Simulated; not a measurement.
# Pt3Y, PBE: a self-consistent calculation at fixed positions

Program: an electronic-structure code (development build), plane waves with its own PAW datasets. The cell is strained, with displaced atoms. It was generated, and needn't be a real material.

## Input

Lengths are in Å, energies in eV and positions fractional. Keys for the starting density, mixing and convergence are left out.

```yaml
crystal:
  lattice:
    - [4.031382, 0.009135, 0.00246]
    - [0.009135, 4.03865, 0.011788]
    - [0.00246, 0.011788, 4.060964]
  atoms:
    - { symbol: Pt, position: [0.951602, 0.492333, 0.489322] }
    - { symbol: Pt, position: [0.471656, 0.956111, 0.48774] }
    - { symbol: Pt, position: [0.532652, 0.48161, 0.966798] }
    - { symbol: "Y", position: [0.985189, 0.019669, 0.016174] }
kpoints:
  mp_grid: { grid: [5, 5, 5], shift: [0.0, 0.5, 0.5] }
magnetization:
  spin_polarized: false
scf:
  occupations: { method: fermi_dirac }
  lower_state_search: "off"
hamiltonian:
  pseudopotentials: { kind: paw }
  xc: pbe
basis:
  ecutwfc: 420
```

## Result

- Free energy: -41420.8171 eV per cell, -10355.2043 eV per atom (its zero depends on the PAW datasets)
- Energy extrapolated to zero smearing: -41420.7659 eV per cell
- Valence electrons: 65
- k-points at the start of the run: 63
- Spin: not polarised

Electrons near each atom are the smooth valence density's integral over a sphere (radii in Å: Pt 1.40, Y 1.40). The spheres may overlap, only waves up to 11 Å⁻¹ are summed, and the values aren't ionic charges.

| Atom | Electrons |
|---|---|
| Pt 1 | 17.17 |
| Pt 2 | 17.11 |
| Pt 3 | 17.18 |
| Y 4 | 9.31 |

Long-wave Fourier components of the smooth valence density, as its integral over the cell times exp(-iG·r), in electrons:

| h k l | d, Å | Re | Im |
|---|---|---|---|
| 0 0 1 | 4.061 | -6.68 | 0.11 |
| 0 1 0 | 4.039 | -6.86 | 0.57 |
| 1 0 0 | 4.031 | -6.57 | 5.05 |
| 0 1 1 | 2.872 | -4.41 | -6.85 |
| 1 0 1 | 2.863 | -5.02 | -1.19 |
| 1 1 0 | 2.860 | -3.73 | -9.21 |
| 1 0 -1 | 2.859 | -4.36 | 3.79 |
| 0 1 -1 | 2.855 | -5.14 | -1.39 |
| 1 -1 0 | 2.847 | -5.64 | -3.80 |
| 1 1 1 | 2.344 | 26.3 | 7.92 |
| 1 -1 -1 | 2.335 | 26.5 | -2.84 |
| 1 1 -1 | 2.333 | 26.8 | 3.13 |
| 1 -1 1 | 2.328 | 27.4 | 1.90 |
| 0 0 2 | 2.030 | 21.8 | 3.97 |

This state isn't known to be the ground state.
